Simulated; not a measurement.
# Cl8SbI3, a composed functional: a self-consistent calculation at fixed positions

Program: an electronic-structure code (development build), plane waves with its own PAW datasets. The cell is strained, with displaced atoms. It was generated, and needn't be a real material.

## Input

Lengths are in Å, energies in eV and positions fractional. Keys for the starting density, mixing and convergence are left out.

```yaml
crystal:
  lattice:
    - [7.048284, 0.043851, 0.133453]
    - [1.078967, 6.983667, -0.024704]
    - [1.112722, 0.036756, 7.599137]
  atoms:
    - { symbol: Cl, position: [0.513565, 0.239641, 0.918735] }
    - { symbol: Cl, position: [0.488149, 0.747952, 0.100653] }
    - { symbol: Cl, position: [0.843692, 0.232505, 0.480674] }
    - { symbol: Cl, position: [0.161759, 0.78103, 0.535264] }
    - { symbol: Cl, position: [0.73701, 0.686205, 0.440872] }
    - { symbol: Cl, position: [0.245427, 0.310724, 0.56594] }
    - { symbol: Sb, position: [0.998804, 0.500157, 0.488572] }
    - { symbol: I, position: [0.987012, 0.979333, 0.022961] }
    - { symbol: I, position: [0.643855, 0.235367, 0.16433] }
    - { symbol: I, position: [0.336873, 0.787722, 0.847026] }
    - { symbol: Cl, position: [0.113052, 0.474699, 0.167374] }
    - { symbol: Cl, position: [0.863611, 0.53962, 0.801113] }
kpoints:
  mp_grid: { grid: [3, 3, 3], shift: [0.0, 0.5, 0.5] }
magnetization:
  spin_polarized: false
scf:
  occupations: { method: fermi_dirac, width: 0.0252 }
  lower_state_search: "off"
hamiltonian:
  pseudopotentials: { kind: paw }
  xc: { exchange: rpw86, correlation: pbe }
basis:
  ecutwfc: 420
```

## Result

- Free energy: -37994.4806 eV per cell, -3166.2067 eV per atom (its zero depends on the PAW datasets)
- Energy extrapolated to zero smearing: -37994.4806 eV per cell
- Valence electrons: 122
- k-points at the start of the run: 14
- Spin: not polarised

Electrons near each atom are the smooth valence density's integral over a sphere (radii in Å: Cl 1.28, Sb 1.40, I 1.40). The spheres may overlap, only waves up to 11 Å⁻¹ are summed, and the values aren't ionic charges.

| Atom | Electrons |
|---|---|
| Cl 1 | 6.26 |
| Cl 2 | 6.17 |
| Cl 3 | 6.25 |
| Cl 4 | 6.18 |
| Cl 5 | 6.34 |
| Cl 6 | 6.33 |
| Sb 7 | 13.48 |
| I 8 | 15.02 |
| I 9 | 15.07 |
| I 10 | 14.97 |
| Cl 11 | 6.18 |
| Cl 12 | 6.22 |

Long-wave Fourier components of the smooth valence density, as its integral over the cell times exp(-iG·r), in electrons:

| h k l | d, Å | Re | Im |
|---|---|---|---|
| 0 0 1 | 7.577 | 10.3 | -3.02 |
| 0 1 0 | 6.977 | -7.80 | 2.05 |
| 1 0 0 | 6.868 | 14.0 | 0.90 |
| 1 0 1 | 5.556 | -1.20 | -1.09 |
| 1 1 0 | 5.331 | 12.8 | 1.04 |
| 0 1 -1 | 5.139 | 42.4 | 1.79 |
| 0 1 1 | 5.126 | 9.48 | 2.51 |
| 1 0 -1 | 4.722 | -33.9 | -0.10 |
| 1 1 1 | 4.638 | 43.6 | 2.32 |
| 1 -1 0 | 4.550 | -26.2 | -4.25 |
| 1 1 -1 | 4.126 | 16.5 | 5.52 |
| 1 -1 1 | 4.103 | 9.74 | -3.30 |
| 0 0 2 | 3.788 | 24.3 | -4.03 |
| 1 -1 -1 | 3.726 | 3.65 | -0.28 |

This state isn't known to be the ground state.
